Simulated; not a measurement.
# Cu3NbS4, PBE: a self-consistent calculation at fixed positions

Program: an electronic-structure code (development build), plane waves with its own PAW datasets. The cell is strained, with displaced atoms. It was generated, and needn't be a real material.

## Input

Lengths are in Å, energies in eV and positions fractional. Keys for the starting density, mixing and convergence are left out.

```yaml
crystal:
  lattice:
    - [5.490016, -0.003162, -0.058858]
    - [-0.003162, 5.739382, -0.056207]
    - [-0.058858, -0.056207, 5.631412]
  atoms:
    - { symbol: Cu, position: [0.49388, 0.009043, 0.98741] }
    - { symbol: Cu, position: [0.994748, 0.522374, 0.995062] }
    - { symbol: Cu, position: [0.014615, 0.006934, 0.49621] }
    - { symbol: Nb, position: [0.979729, 0.994345, 0.959266] }
    - { symbol: S, position: [0.283343, 0.209263, 0.248997] }
    - { symbol: S, position: [0.280638, 0.758084, 0.754212] }
    - { symbol: S, position: [0.76719, 0.775415, 0.24376] }
    - { symbol: S, position: [0.774417, 0.251644, 0.748932] }
kpoints:
  mp_grid: { grid: [4, 3, 3], shift: [0.0, 0.0, 0.0] }
magnetization:
  spin_polarized: false
scf:
  occupations: { method: fermi_dirac }
  lower_state_search: "off"
hamiltonian:
  pseudopotentials: { kind: paw }
  xc: pbe
basis:
  ecutwfc: 420
```

## Result

- Free energy: -28039.7554 eV per cell, -3504.9694 eV per atom (its zero depends on the PAW datasets)
- Energy extrapolated to zero smearing: -28039.7549 eV per cell
- Valence electrons: 94
- k-points at the start of the run: 19
- Spin: not polarised

Electrons near each atom are the smooth valence density's integral over a sphere (radii in Å: Cu 1.40, Nb 1.40, S 1.32). The spheres may overlap, only waves up to 11 Å⁻¹ are summed, and the values aren't ionic charges.

| Atom | Electrons |
|---|---|
| Cu 1 | 18.80 |
| Cu 2 | 18.41 |
| Cu 3 | 18.61 |
| Nb 4 | 11.60 |
| S 5 | 5.31 |
| S 6 | 5.36 |
| S 7 | 5.39 |
| S 8 | 5.51 |

Long-wave Fourier components of the smooth valence density, as the integral over the cell of the density times exp(-iG·r), in electrons:

| h k l | d, Å | Re | Im |
|---|---|---|---|
| 0 1 0 | 5.739 | 30.2 | 1.17 |
| 0 0 1 | 5.630 | 27.7 | 4.10 |
| 1 0 0 | 5.489 | 26.8 | -0.34 |
| 0 1 -1 | 4.059 | -7.53 | 1.39 |
| 0 1 1 | 3.979 | -7.58 | 3.82 |
| 1 0 -1 | 3.972 | -7.42 | 1.18 |
| 1 -1 0 | 3.970 | -7.48 | -4.73 |
| 1 1 0 | 3.964 | -7.61 | 0.58 |
| 1 0 1 | 3.889 | -7.97 | 3.72 |
| 1 1 -1 | 3.286 | -39.5 | -6.50 |
| 1 -1 -1 | 3.247 | -35.6 | 8.91 |
| 1 -1 1 | 3.242 | -39.6 | -14.2 |
| 1 1 1 | 3.198 | -36.4 | 16.2 |
| 0 2 0 | 2.869 | 39.4 | -6.48 |

This state isn't known to be the ground state.
